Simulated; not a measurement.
# Ag2K2Te2, a composed functional: a self-consistent calculation at fixed positions

Program: an electronic-structure code (development build), plane waves with its own PAW datasets. The cell is a known structure type with other elements put in, at an estimated volume. It was generated, and needn't be a real material.

## Input

Lengths are in Å, energies in eV and positions fractional. Keys for the starting density, mixing and convergence are left out.

```yaml
crystal:
  lattice:
    - [2.270684, 3.932937, 0.0]
    - [-2.270684, 3.932937, 0.0]
    - [0.0, 0.0, 10.131528]
  atoms:
    - { symbol: Ag, position: [0.3333, 0.3334, 0.75] }
    - { symbol: Ag, position: [0.6666, 0.6667, 0.25] }
    - { symbol: K, position: [0.0, 0.0, 0.0] }
    - { symbol: K, position: [0.0, 0.0, 0.5] }
    - { symbol: Te, position: [0.3333, 0.3334, 0.25] }
    - { symbol: Te, position: [0.6666, 0.6667, 0.75] }
kpoints:
  mp_grid: { grid: [3, 3, 1], shift: [0, 0, 0] }
magnetization:
  spin_polarized: false
scf:
  occupations: { method: fermi_dirac, width: 0.0166 }
hamiltonian:
  pseudopotentials: { kind: paw }
  xc: { exchange: pbe, correlation: pbe, exx: { coeff: 0.136 } }
basis:
  ecutwfc: 420
```

## Result

The hybrid ran on the mesh above. Its free energy and density were then corrected to a 5×5×2 mesh, by adding the change that a PBE run showed between the two meshes.

- Free energy: -32228.3715 eV per cell, -5371.3952 eV per atom (its zero depends on the PAW datasets)
- Valence electrons: 88
- k-points at the start of the run: 4
- Spin: not polarised

Electrons near each atom are the smooth valence density's integral over a sphere (radii in Å: Ag 1.40, K 1.40, Te 1.40). The spheres may overlap, only waves up to 11 Å⁻¹ are summed, and the values aren't ionic charges.

| Atom | Electrons |
|---|---|
| Ag 1 | 18.23 |
| Ag 2 | 18.23 |
| K 3 | 7.84 |
| K 4 | 7.84 |
| Te 5 | 14.29 |
| Te 6 | 14.29 |

Long-wave Fourier components of the smooth valence density, as the integral over the cell of the density times exp(-iG·r), in electrons:

| h k l | d, Å | Re | Im |
|---|---|---|---|
| 0 0 2 | 5.066 | -44.8 | 0.00 |
| 0 1 0 | 3.933 | -14.0 | 0.01 |
| 1 0 0 | 3.933 | -14.0 | -0.01 |
| 1 1 0 | 3.933 | -14.0 | 0.00 |
| 0 1 1 | 3.666 | 5.68 | 0.00 |
| 0 1 -1 | 3.666 | -5.68 | 0.00 |
| 1 0 1 | 3.666 | 5.68 | 0.00 |
| 1 0 -1 | 3.666 | -5.68 | 0.00 |
| 1 1 1 | 3.666 | -5.68 | 0.00 |
| 1 1 -1 | 3.666 | 5.68 | 0.00 |
| 0 1 2 | 3.107 | 33.1 | -0.01 |
| 0 1 -2 | 3.107 | 33.1 | -0.01 |
| 1 0 2 | 3.107 | 33.1 | 0.01 |
| 1 0 -2 | 3.107 | 33.1 | 0.01 |

This state isn't known to be the ground state.
